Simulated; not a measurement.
# Cs2I6H2, a composed functional: a self-consistent calculation at fixed positions

Program: an electronic-structure code (development build), plane waves with its own PAW datasets. The cell is a known structure type with other elements put in, then strained and with its atoms displaced. It was generated, and needn't be a real material.

## Input

Lengths are in Å, energies in eV and positions fractional. Keys for the starting density, mixing and convergence are left out.

```yaml
crystal:
  lattice:
    - [3.784396, 6.689172, -0.07767]
    - [-3.998061, 6.812531, 0.016314]
    - [-0.078367, -0.029538, 6.582994]
  atoms:
    - { symbol: Cs, position: [0.340805, 0.342336, 0.229758] }
    - { symbol: Cs, position: [0.689831, 0.671127, 0.745923] }
    - { symbol: I, position: [0.166993, 0.664338, 0.740313] }
    - { symbol: I, position: [0.361775, 0.814301, 0.245731] }
    - { symbol: I, position: [0.131021, 0.153788, 0.765489] }
    - { symbol: I, position: [0.810553, 0.35635, 0.288129] }
    - { symbol: I, position: [0.653317, 0.168169, 0.734868] }
    - { symbol: I, position: [0.798407, 0.862279, 0.241875] }
    - { symbol: H, position: [0.996916, 0.002281, 0.014029] }
    - { symbol: H, position: [0.004504, 0.996333, 0.518949] }
kpoints:
  mp_grid: { grid: [3, 3, 3], shift: [0.5, 0.5, 0.0] }
magnetization:
  spin_polarized: false
scf:
  occupations: { method: fermi_dirac, width: 0.0149 }
  lower_state_search: "off"
hamiltonian:
  pseudopotentials: { kind: paw }
  xc: { exchange: { pbe: 0.5, b88: 0.5 }, correlation: lyp }
basis:
  ecutwfc: 420
```

## Result

- Free energy: -56506.0303 eV per cell, -5650.6030 eV per atom (its zero depends on the PAW datasets)
- Energy extrapolated to zero smearing: -56506.0236 eV per cell
- Valence electrons: 122
- k-points at the start of the run: 14
- Spin: not polarised

Electrons near each atom are the smooth valence density's integral over a sphere (radii in Å: Cs 1.40, I 1.40, H 0.66). The spheres may overlap, only waves up to 11 Å⁻¹ are summed, and the values aren't ionic charges.

| Atom | Electrons |
|---|---|
| Cs 1 | 6.69 |
| Cs 2 | 6.69 |
| I 3 | 15.03 |
| I 4 | 15.01 |
| I 5 | 14.98 |
| I 6 | 15.03 |
| I 7 | 15.03 |
| I 8 | 15.03 |
| H 9 | 0.41 |
| H 10 | 0.41 |

Long-wave Fourier components of the smooth valence density, as its integral over the cell times exp(-iG·r), in electrons:

| h k l | d, Å | Re | Im |
|---|---|---|---|
| 0 1 0 | 6.834 | 9.25 | 1.28 |
| 1 1 0 | 6.748 | 11.4 | -0.70 |
| 1 0 0 | 6.648 | 4.96 | 5.79 |
| 0 0 1 | 6.581 | -2.57 | 0.39 |
| 0 1 1 | 4.780 | 16.9 | 3.77 |
| 1 0 -1 | 4.738 | -15.8 | -13.5 |
| 1 1 -1 | 4.734 | 10.3 | -2.18 |
| 0 1 -1 | 4.702 | -11.2 | 0.17 |
| 1 1 1 | 4.689 | -16.7 | 3.44 |
| 1 0 1 | 4.619 | 15.2 | 4.27 |
| 1 2 0 | 3.949 | -13.2 | -1.50 |
| 1 -1 0 | 3.889 | -14.4 | 5.15 |
| 2 1 0 | 3.842 | -12.0 | -8.51 |
| 0 2 0 | 3.417 | -29.5 | 0.47 |

This state isn't known to be the ground state.
